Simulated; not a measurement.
# La3Ni2N3B2, PBE: a self-consistent calculation at fixed positions

Program: an electronic-structure code (development build), plane waves with its own PAW datasets. The cell is strained, with displaced atoms. It was generated, and needn't be a real material.

## Input

Lengths are in Å, energies in eV and positions fractional. Keys for the starting density, mixing and convergence are left out.

```yaml
crystal:
  lattice:
    - [-0.011372, 3.71522, 0.007113]
    - [3.753042, -0.011372, -4.8e-05]
    - [1.870967, 1.832316, -10.303268]
  atoms:
    - { symbol: La, position: [0.370407, 0.375305, 0.256277] }
    - { symbol: La, position: [0.627165, 0.629934, 0.741761] }
    - { symbol: Ni, position: [0.256627, 0.749679, 0.498123] }
    - { symbol: Ni, position: [0.749707, 0.262429, 0.499572] }
    - { symbol: "N", position: [0.133246, 0.132793, 0.757268] }
    - { symbol: "N", position: [0.871962, 0.878965, 0.244284] }
    - { symbol: La, position: [0.011668, 0.998995, 0.00347] }
    - { symbol: "N", position: [0.487212, 0.478592, 0.00372] }
    - { symbol: B, position: [0.191452, 0.190718, 0.614566] }
    - { symbol: B, position: [0.809157, 0.822426, 0.380192] }
kpoints:
  mp_grid: { grid: [5, 5, 2], shift: [0.5, 0.0, 0.5] }
magnetization:
  spin_polarized: false
scf:
  occupations: { method: fermi_dirac }
  lower_state_search: "off"
hamiltonian:
  pseudopotentials: { kind: paw }
  xc: pbe
basis:
  ecutwfc: 420
```

## Result

- Free energy: -31903.6051 eV per cell, -3190.3605 eV per atom (its zero depends on the PAW datasets)
- Energy extrapolated to zero smearing: -31903.5336 eV per cell
- Valence electrons: 90
- k-points at the start of the run: 25
- Spin: not polarised

Electrons near each atom are the smooth valence density's integral over a sphere (radii in Å: La 1.40, Ni 1.38, N 1.02, B 1.15). The spheres may overlap, only waves up to 11 Å⁻¹ are summed, and the values aren't ionic charges.

| Atom | Electrons |
|---|---|
| La 1 | 8.35 |
| La 2 | 8.33 |
| Ni 3 | 17.89 |
| Ni 4 | 17.89 |
| N 5 | 5.02 |
| N 6 | 5.10 |
| La 7 | 8.34 |
| N 8 | 4.72 |
| B 9 | 3.32 |
| B 10 | 3.51 |

Long-wave Fourier components of the smooth valence density, as its integral over the cell times exp(-iG·r), in electrons:

| h k l | d, Å | Re | Im |
|---|---|---|---|
| 0 0 1 | 10.307 | -24.9 | -0.66 |
| 0 0 2 | 5.153 | 21.2 | -0.16 |
| 0 1 1 | 3.692 | 2.31 | -0.79 |
| 0 1 0 | 3.692 | -0.37 | -0.62 |
| 1 0 0 | 3.659 | -0.10 | -0.86 |
| 1 0 1 | 3.654 | 1.67 | -0.97 |
| 0 0 3 | 3.436 | -17.7 | -1.10 |
| 0 1 2 | 3.294 | -0.71 | -0.26 |
| 0 1 -1 | 3.294 | 1.13 | -0.35 |
| 1 0 -1 | 3.273 | 0.76 | -0.54 |
| 1 0 2 | 3.263 | 0.25 | -0.49 |
| 0 1 3 | 2.775 | 3.03 | -0.13 |
| 0 1 -2 | 2.775 | 1.16 | -0.54 |
| 1 0 -2 | 2.765 | 1.19 | -0.56 |

This state isn't known to be the ground state.
